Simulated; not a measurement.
# F3RbCa, PBE: a self-consistent calculation at fixed positions

Program: an electronic-structure code (development build), plane waves with its own PAW datasets. The cell is strained, with displaced atoms. It was generated, and needn't be a real material.

## Input

Lengths are in Å, energies in eV and positions fractional. Keys for the starting density, mixing and convergence are left out.

```yaml
crystal:
  lattice:
    - [4.500641, -0.005874, 0.072523]
    - [-0.005874, 4.422641, -0.074828]
    - [0.072523, -0.074828, 4.490901]
  atoms:
    - { symbol: F, position: [0.982499, 0.514203, 0.52341] }
    - { symbol: F, position: [0.47944, 0.994058, 0.493033] }
    - { symbol: F, position: [0.485226, 0.49651, 0.997456] }
    - { symbol: Rb, position: [0.977437, 0.004045, 0.013971] }
    - { symbol: Ca, position: [0.479785, 0.515338, 0.469958] }
kpoints:
  mp_grid: { grid: [4, 4, 4], shift: [0.5, 0.0, 0.5] }
magnetization:
  spin_polarized: false
scf:
  occupations: { method: methfessel_paxton, width: 0.0316 }
  lower_state_search: "off"
hamiltonian:
  pseudopotentials: { kind: paw }
  xc: pbe
basis:
  ecutwfc: 420
```

## Result

- Free energy: -7518.0779 eV per cell, -1503.6156 eV per atom (its zero depends on the PAW datasets)
- Energy extrapolated to zero smearing: -7518.0779 eV per cell
- Valence electrons: 40
- k-points at the start of the run: 32
- Spin: not polarised

Electrons near each atom are the smooth valence density's integral over a sphere (radii in Å: F 0.96, Rb 1.40, Ca 1.40). The spheres may overlap, only waves up to 11 Å⁻¹ are summed, and the values aren't ionic charges.

| Atom | Electrons |
|---|---|
| F 1 | 6.71 |
| F 2 | 6.72 |
| F 3 | 6.72 |
| Rb 4 | 7.45 |
| Ca 5 | 8.74 |

Long-wave Fourier components of the smooth valence density, as the integral over the cell of the density times exp(-iG·r), in electrons:

| h k l | d, Å | Re | Im |
|---|---|---|---|
| 1 0 0 | 4.499 | -7.64 | -0.79 |
| 0 0 1 | 4.487 | -7.50 | -1.13 |
| 0 1 0 | 4.421 | -7.61 | 1.22 |
| 1 0 1 | 3.229 | 4.43 | 2.70 |
| 0 1 -1 | 3.203 | 4.47 | -1.06 |
| 1 -1 0 | 3.156 | 4.54 | 0.80 |
| 1 1 0 | 3.150 | 4.63 | 0.29 |
| 1 0 -1 | 3.127 | 4.63 | -0.77 |
| 0 1 1 | 3.098 | 4.32 | -1.96 |
| 1 -1 1 | 2.640 | 14.2 | -0.36 |
| 1 1 -1 | 2.580 | 13.4 | 3.43 |
| 1 1 1 | 2.577 | 13.5 | 0.08 |
| 1 -1 -1 | 2.527 | 12.9 | 2.85 |
| 2 0 0 | 2.249 | 19.8 | 4.75 |

This state isn't known to be the ground state.
